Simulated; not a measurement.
# Tb, r2SCAN: a self-consistent calculation at fixed positions

Program: an electronic-structure code (development build), plane waves with its own PAW datasets. The cell is a known structure type with other elements put in, at an estimated volume. It was generated, and needn't be a real material.

## Input

Lengths are in Å, energies in eV and positions fractional. Keys for the starting density, mixing and convergence are left out.

```yaml
crystal:
  lattice:
    - [-2.171787, 2.171787, 2.171787]
    - [2.171787, -2.171787, 2.171787]
    - [2.171787, 2.171787, -2.171787]
  atoms:
    - { symbol: Tb, position: [0.0, 0.0, 0.0] }
kpoints:
  mp_grid: { grid: [6, 6, 6], shift: [0.0, 0.0, 0.0] }
magnetization:
  spin_polarized: false
scf:
  occupations: { method: tetrahedron }
hamiltonian:
  pseudopotentials: { kind: paw }
  xc: r2scan
basis:
  ecutwfc: 500
```

## Result

- Free energy: -9951.0367 eV per cell, -9951.0367 eV per atom (its zero depends on the PAW datasets)
- Valence electrons: 19
- k-points at the start of the run: 112 (the crystal's symmetry wasn't imposed)
- Spin: not polarised

Electrons near each atom are the smooth valence density's integral over a sphere (radii in Å: Tb 1.40). The spheres may overlap, only waves up to 11 Å⁻¹ are summed, and the values aren't ionic charges.

| Atom | Electrons |
|---|---|
| Tb 1 | 16.69 |

Long-wave Fourier components of the smooth valence density, as its integral over the cell times exp(-iG·r), in electrons:

| h k l | d, Å | Re | Im |
|---|---|---|---|
| 0 0 1 | 3.071 | 11.7 | 0.00 |
| 0 1 0 | 3.071 | 11.7 | 0.00 |
| 0 1 -1 | 3.071 | 11.7 | 0.00 |
| 1 0 0 | 3.071 | 11.7 | 0.00 |
| 1 0 -1 | 3.071 | 11.7 | 0.00 |
| 1 -1 0 | 3.071 | 11.7 | 0.00 |
| 1 1 -1 | 2.172 | 8.73 | 0.00 |
| 1 -1 1 | 2.172 | 8.73 | 0.00 |
| 1 -1 -1 | 2.172 | 8.73 | 0.00 |
| 0 1 1 | 1.773 | 6.49 | 0.00 |
| 0 1 -2 | 1.773 | 6.49 | 0.00 |
| 1 0 1 | 1.773 | 6.49 | 0.00 |
| 1 0 -2 | 1.773 | 6.49 | 0.00 |
| 1 -2 0 | 1.773 | 6.49 | 0.00 |

This state isn't known to be the ground state.
